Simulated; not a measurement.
# Ga2SiMn3Ho3, r2SCAN +U: a self-consistent calculation at fixed positions

Program: an electronic-structure code (development build), plane waves with its own PAW datasets. The cell is strained, with displaced atoms. It was generated, and needn't be a real material.

## Input

Lengths are in Å, energies in eV and positions fractional. Keys for the starting density, mixing and convergence are left out.

```yaml
crystal:
  lattice:
    - [3.416996, 5.90866, 0.028731]
    - [-3.362601, 5.877256, 0.066213]
    - [-0.022881, 0.033463, 4.131796]
  atoms:
    - { symbol: Ga, position: [0.351123, 0.329575, 0.990083], spin: 0.0 }
    - { symbol: Ga, position: [0.646548, 0.699422, 0.021153], spin: 0.0 }
    - { symbol: Si, position: [0.014888, 0.012526, 0.54102], spin: 0.0 }
    - { symbol: Mn, position: [0.212072, 0.798647, 0.035511], spin: 4.5 }
    - { symbol: Mn, position: [0.791616, 0.996875, 0.037022], spin: 4.5 }
    - { symbol: Mn, position: [0.96752, 0.23719, 0.946637], spin: 4.5 }
    - { symbol: Ho, position: [0.63647, 0.364805, 0.568407], spin: 4.0 }
    - { symbol: Ho, position: [0.377041, 0.029604, 0.529317], spin: 4.0 }
    - { symbol: Ho, position: [0.998199, 0.540286, 0.500548], spin: 4.0 }
kpoints:
  mp_grid: { grid: [3, 3, 4], shift: [0.5, 0.0, 0.5] }
magnetization:
  spin_polarized: true
scf:
  occupations: { method: fermi_dirac }
hamiltonian:
  pseudopotentials: { kind: paw }
  xc: r2scan
  hubbard:
    projectors: all-electron-ortho-atomic
    sites: [{ species: Ho, l: f, u_eff: 5.69 }]
basis:
  ecutwfc: 500
```

## Result

- Free energy: -53928.6965 eV per cell, -5992.0774 eV per atom (its zero depends on the PAW datasets)
- Energy extrapolated to zero smearing: -53928.6059 eV per cell
- Valence electrons: 138
- k-points at the start of the run: 18
- Spin: collinear
- Total spin moment of the cell: about 9.8 μB

Electrons near each atom are the smooth valence density's integral over a sphere (radii in Å: Ga 1.40, Si 1.40, Mn 1.40, Ho 1.40). The spheres may overlap, only waves up to 11 Å⁻¹ are summed, and the values aren't ionic charges. The spin moments are the program's own, from other spheres that don't overlap.

| Atom | Electrons | Spin moment, μB |
|---|---|---|
| Ga 1 | 12.33 | 0.00 |
| Ga 2 | 12.29 | -0.01 |
| Si 3 | 4.01 | 0.02 |
| Mn 4 | 14.37 | -3.53 |
| Mn 5 | 14.44 | 3.51 |
| Mn 6 | 14.83 | -2.54 |
| Ho 7 | 19.08 | 4.03 |
| Ho 8 | 18.97 | 4.08 |
| Ho 9 | 18.84 | 4.10 |

Long-wave Fourier components of the smooth valence density, as its integral over the cell times exp(-iG·r), in electrons:

| h k l | d, Å | Re | Im |
|---|---|---|---|
| 1 0 0 | 5.900 | 1.99 | 3.53 |
| 1 1 0 | 5.892 | -2.89 | -6.28 |
| 0 1 0 | 5.853 | 0.47 | -12.3 |
| 0 0 1 | 4.131 | 7.67 | 8.15 |
| 2 1 0 | 3.413 | -2.24 | 11.3 |
| 1 1 1 | 3.409 | 24.0 | 7.99 |
| 0 1 1 | 3.404 | 27.6 | 5.85 |
| 1 -1 0 | 3.389 | -11.6 | -12.2 |
| 1 0 -1 | 3.387 | 8.80 | 4.48 |
| 1 2 0 | 3.385 | 6.48 | -10.1 |
| 1 0 1 | 3.382 | 5.17 | -0.75 |
| 1 1 -1 | 3.357 | 12.2 | 2.67 |
| 0 1 -1 | 3.347 | 1.56 | 13.6 |
| 2 0 0 | 2.950 | -1.02 | 4.74 |

This state isn't known to be the ground state. An open f shell has many self-consistent states, and a run often ends in a higher one.
